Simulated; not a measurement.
# I4RhCs2, PBE with spin-orbit coupling: a self-consistent calculation at fixed positions

Program: an electronic-structure code (development build), plane waves with its own PAW datasets. The cell is a known structure type with other elements put in, at an estimated volume. It was generated, and needn't be a real material.

## Input

Lengths are in Å, energies in eV and positions fractional. Keys for the starting density, mixing and convergence are left out.

```yaml
crystal:
  lattice:
    - [0.0, 5.901107, 0.0]
    - [5.901107, 0.0, 0.0]
    - [2.950553, 2.950553, -9.3613]
  atoms:
    - { symbol: I, position: [0.1586, 0.1586, 0.6828] }
    - { symbol: I, position: [0.8414, 0.8414, 0.3172] }
    - { symbol: Rh, position: [0.0, 0.0, 0.0] }
    - { symbol: Cs, position: [0.3554, 0.3554, 0.2892] }
    - { symbol: Cs, position: [0.6446, 0.6446, 0.7108] }
    - { symbol: I, position: [0.0, 0.5, 0.0] }
    - { symbol: I, position: [0.5, 0.0, 0.0] }
kpoints:
  mp_grid: { grid: [3, 3, 2], shift: [0.5, 0.5, 0.5] }
magnetization:
  noncollinear: true
  spin_orbit: true
scf:
  occupations: { method: fermi_dirac, width: 0.0774 }
hamiltonian:
  pseudopotentials: { kind: paw_fr }
  xc: pbe
basis:
  ecutwfc: 420
```

## Result

- Free energy: -47824.2408 eV per cell, -6832.0344 eV per atom (its zero depends on the PAW datasets)
- Energy extrapolated to zero smearing: -47824.1762 eV per cell
- Valence electrons: 103
- k-points at the start of the run: 6
- Spin: spinor wavefunctions, with every site's spin moment under 0.01 μB

Electrons near each atom are the smooth valence density's integral over a sphere (radii in Å: I 1.40, Rh 1.40, Cs 1.40). The spheres may overlap, only waves up to 11 Å⁻¹ are summed, and the values aren't ionic charges.

| Atom | Electrons |
|---|---|
| I 1 | 15.07 |
| I 2 | 15.07 |
| Rh 3 | 15.79 |
| Cs 4 | 6.68 |
| Cs 5 | 6.68 |
| I 6 | 15.06 |
| I 7 | 15.06 |

Long-wave Fourier components of the smooth valence density, as its integral over the cell times exp(-iG·r), in electrons:

| h k l | d, Å | Re | Im |
|---|---|---|---|
| 0 0 1 | 9.361 | 31.2 | 0.00 |
| 0 1 1 | 5.628 | 22.7 | 0.00 |
| 1 0 1 | 5.628 | 22.7 | 0.00 |
| 0 1 0 | 5.628 | 22.7 | 0.00 |
| 1 0 0 | 5.628 | 22.7 | 0.00 |
| 0 0 2 | 4.681 | 13.1 | 0.00 |
| 0 1 2 | 4.288 | -3.16 | 0.00 |
| 0 1 -1 | 4.288 | -3.16 | 0.00 |
| 1 0 2 | 4.288 | -3.16 | 0.00 |
| 1 0 -1 | 4.288 | -3.16 | 0.00 |
| 1 1 1 | 4.173 | 22.9 | 0.00 |
| 1 -1 0 | 4.173 | 22.9 | 0.00 |
| 1 -1 1 | 3.811 | -23.7 | 0.00 |
| 1 -1 -1 | 3.811 | -23.7 | 0.00 |

A later search on this cell and these settings reached a state 10.0 meV per atom lower, so the state above isn't the ground state.
